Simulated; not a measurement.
# NaRb3, a composed functional: a self-consistent calculation at fixed positions

Program: an electronic-structure code (development build), plane waves with its own PAW datasets. The cell is a known structure type with other elements put in, at an estimated volume. It was generated, and needn't be a real material.

## Input

Lengths are in Å, energies in eV and positions fractional. Keys for the starting density, mixing and convergence are left out.

```yaml
crystal:
  lattice:
    - [5.350613, 0.0, 0.0]
    - [0.0, 5.350613, 0.0]
    - [0.0, 0.0, 5.350613]
  atoms:
    - { symbol: Na, position: [0.0, 0.0, 0.0] }
    - { symbol: Rb, position: [0.0, 0.5, 0.5] }
    - { symbol: Rb, position: [0.5, 0.0, 0.5] }
    - { symbol: Rb, position: [0.5, 0.5, 0.0] }
kpoints:
  mp_grid: { grid: [2, 2, 2], shift: [0, 0, 0] }
magnetization:
  spin_polarized: false
scf:
  occupations: { method: fermi_dirac }
hamiltonian:
  pseudopotentials: { kind: paw }
  xc:
    exchange: pbe
    correlation: pbe
    exx: { coeff: 0.42, omega: 0.217 }
basis:
  ecutwfc: 420
```

## Result

The hybrid ran on the mesh above. Its free energy and density were then corrected to a 4×4×4 mesh, by adding the change that a PBE run showed between the two meshes.

- Free energy: -11298.7582 eV per cell, -2824.6895 eV per atom (its zero depends on the PAW datasets)
- Valence electrons: 36
- k-points at the start of the run: 4
- Spin: not polarised

Electrons near each atom are the smooth valence density's integral over a sphere (radii in Å: Na 1.40, Rb 1.40). The spheres may overlap, only waves up to 11 Å⁻¹ are summed, and the values aren't ionic charges.

| Atom | Electrons |
|---|---|
| Na 1 | 8.37 |
| Rb 2 | 7.50 |
| Rb 3 | 7.50 |
| Rb 4 | 7.50 |

Long-wave Fourier components of the smooth valence density, as its integral over the cell times exp(-iG·r), in electrons:

| h k l | d, Å | Re | Im |
|---|---|---|---|
| 0 0 1 | 5.351 | 1.33 | 0.00 |
| 0 1 0 | 5.351 | 1.33 | 0.00 |
| 1 0 0 | 5.351 | 1.33 | 0.00 |
| 0 1 1 | 3.784 | 2.03 | 0.00 |
| 0 1 -1 | 3.784 | 2.03 | 0.00 |
| 1 0 1 | 3.784 | 2.03 | 0.00 |
| 1 0 -1 | 3.784 | 2.03 | 0.00 |
| 1 1 0 | 3.784 | 2.03 | 0.00 |
| 1 -1 0 | 3.784 | 2.03 | 0.00 |
| 1 1 1 | 3.089 | 19.5 | 0.00 |
| 1 1 -1 | 3.089 | 19.5 | 0.00 |
| 1 -1 1 | 3.089 | 19.5 | 0.00 |
| 1 -1 -1 | 3.089 | 19.5 | 0.00 |
| 0 0 2 | 2.675 | 17.0 | 0.00 |

This state isn't known to be the ground state.
